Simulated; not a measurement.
# Zr6Tl6, a composed functional: a self-consistent calculation at fixed positions

Program: an electronic-structure code (development build), plane waves with its own PAW datasets. The cell is a known structure type with other elements put in, at an estimated volume. It was generated, and needn't be a real material.

## Input

Lengths are in Å, energies in eV and positions fractional. Keys for the starting density, mixing and convergence are left out.

```yaml
crystal:
  lattice:
    - [3.789284, 0.0, 0.0]
    - [1.894642, -5.289086, 0.0]
    - [0.0, 0.0, -14.069854]
  atoms:
    - { symbol: Zr, position: [0.07187, 0.85626, 0.8904] }
    - { symbol: Zr, position: [0.92813, 0.14374, 0.3904] }
    - { symbol: Zr, position: [0.92813, 0.14374, 0.1096] }
    - { symbol: Zr, position: [0.07187, 0.85626, 0.6096] }
    - { symbol: Zr, position: [0.3912, 0.2176, 0.75] }
    - { symbol: Zr, position: [0.6088, 0.7824, 0.25] }
    - { symbol: Tl, position: [0.67745, 0.6451, 0.75] }
    - { symbol: Tl, position: [0.32255, 0.3549, 0.25] }
    - { symbol: Tl, position: [0.64055, 0.7189, 0.45059] }
    - { symbol: Tl, position: [0.35945, 0.2811, 0.95059] }
    - { symbol: Tl, position: [0.35945, 0.2811, 0.54941] }
    - { symbol: Tl, position: [0.64055, 0.7189, 0.04941] }
kpoints:
  mp_grid: { grid: [5, 4, 2], shift: [0.0, 0.5, 0.5] }
magnetization:
  spin_polarized: false
scf:
  occupations: { method: methfessel_paxton, width: 0.0168 }
  lower_state_search: "off"
hamiltonian:
  pseudopotentials: { kind: paw }
  xc: { exchange: r2scan, correlation: pbesol }
basis:
  ecutwfc: 500
```

## Result

- Free energy: -94046.6534 eV per cell, -7837.2211 eV per atom (its zero depends on the PAW datasets)
- Energy extrapolated to zero smearing: -94046.6535 eV per cell
- Valence electrons: 150
- k-points at the start of the run: 10
- Spin: not polarised

Electrons near each atom are the smooth valence density's integral over a sphere (radii in Å: Zr 1.40, Tl 1.40). The spheres may overlap, only waves up to 11 Å⁻¹ are summed, and the values aren't ionic charges.

| Atom | Electrons |
|---|---|
| Zr 1 | 9.94 |
| Zr 2 | 9.94 |
| Zr 3 | 9.94 |
| Zr 4 | 9.94 |
| Zr 5 | 9.96 |
| Zr 6 | 9.96 |
| Tl 7 | 11.61 |
| Tl 8 | 11.61 |
| Tl 9 | 11.53 |
| Tl 10 | 11.53 |
| Tl 11 | 11.53 |
| Tl 12 | 11.53 |

Long-wave Fourier components of the smooth valence density, as its integral over the cell times exp(-iG·r), in electrons:

| h k l | d, Å | Re | Im |
|---|---|---|---|
| 0 0 2 | 7.035 | 1.49 | 0.00 |
| 0 1 0 | 5.289 | 5.90 | 0.00 |
| 0 1 1 | 4.951 | -4.19 | 0.00 |
| 0 1 -1 | 4.951 | 4.19 | 0.00 |
| 0 1 2 | 4.228 | 6.05 | 0.00 |
| 0 1 -2 | 4.228 | 6.05 | 0.00 |
| 1 0 0 | 3.567 | -13.6 | 0.00 |
| 1 1 0 | 3.567 | -13.6 | 0.00 |
| 0 0 4 | 3.518 | 15.0 | 0.00 |
| 0 1 3 | 3.509 | 5.62 | 0.00 |
| 0 1 -3 | 3.509 | -5.62 | 0.00 |
| 1 0 1 | 3.458 | 9.36 | 0.00 |
| 1 0 -1 | 3.458 | -9.36 | 0.00 |
| 1 1 1 | 3.458 | -9.35 | 0.00 |

This state isn't known to be the ground state.
